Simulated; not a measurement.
# Ge2O2Br2, PBE: a self-consistent calculation at fixed positions

Program: an electronic-structure code (development build), plane waves with its own PAW datasets. The cell is a known structure type with other elements put in, at an estimated volume. It was generated, and needn't be a real material.

## Input

Lengths are in Å, energies in eV and positions fractional. Keys for the starting density, mixing and convergence are left out.

```yaml
crystal:
  lattice:
    - [3.827223, 0.0, 0.0]
    - [0.0, 3.827223, 0.0]
    - [0.0, 0.0, 7.026504]
  atoms:
    - { symbol: Ge, position: [0.25, 0.25, 0.15763] }
    - { symbol: Ge, position: [0.75, 0.75, 0.84237] }
    - { symbol: O, position: [0.75, 0.25, 0.0] }
    - { symbol: O, position: [0.25, 0.75, 0.0] }
    - { symbol: Br, position: [0.25, 0.25, 0.64087] }
    - { symbol: Br, position: [0.75, 0.75, 0.35913] }
kpoints:
  mp_grid: { grid: [5, 5, 3], shift: [0.5, 0.5, 0.5] }
magnetization:
  spin_polarized: false
scf:
  occupations: { method: fermi_dirac }
  lower_state_search: "off"
hamiltonian:
  pseudopotentials: { kind: paw }
  xc: pbe
basis:
  ecutwfc: 420
```

## Result

- Free energy: -15289.2750 eV per cell, -2548.2125 eV per atom (its zero depends on the PAW datasets)
- Energy extrapolated to zero smearing: -15289.2089 eV per cell
- Valence electrons: 54
- k-points at the start of the run: 12
- Spin: not polarised

Electrons near each atom are the smooth valence density's integral over a sphere (radii in Å: Ge 1.40, O 0.95, Br 1.40). The spheres may overlap, only waves up to 11 Å⁻¹ are summed, and the values aren't ionic charges.

| Atom | Electrons |
|---|---|
| Ge 1 | 12.54 |
| Ge 2 | 12.54 |
| O 3 | 5.55 |
| O 4 | 5.55 |
| Br 5 | 6.00 |
| Br 6 | 6.00 |

Long-wave Fourier components of the smooth valence density, as its integral over the cell times exp(-iG·r), in electrons:

| h k l | d, Å | Re | Im |
|---|---|---|---|
| 0 0 1 | 7.027 | 17.8 | 0.00 |
| 0 0 2 | 3.513 | -0.11 | 0.00 |
| 0 1 1 | 3.361 | -11.6 | 0.00 |
| 0 1 -1 | 3.361 | 11.6 | 0.00 |
| 1 0 1 | 3.361 | -11.6 | 0.00 |
| 1 0 -1 | 3.361 | 11.6 | 0.00 |
| 1 1 0 | 2.706 | -14.2 | 0.00 |
| 1 -1 0 | 2.706 | 14.2 | 0.00 |
| 0 1 2 | 2.588 | -20.0 | 0.00 |
| 0 1 -2 | 2.588 | 20.0 | 0.00 |
| 1 0 2 | 2.588 | -20.0 | 0.00 |
| 1 0 -2 | 2.588 | 20.0 | 0.00 |
| 1 1 1 | 2.525 | 0.84 | 0.00 |
| 1 1 -1 | 2.525 | 0.84 | 0.00 |

This state isn't known to be the ground state.
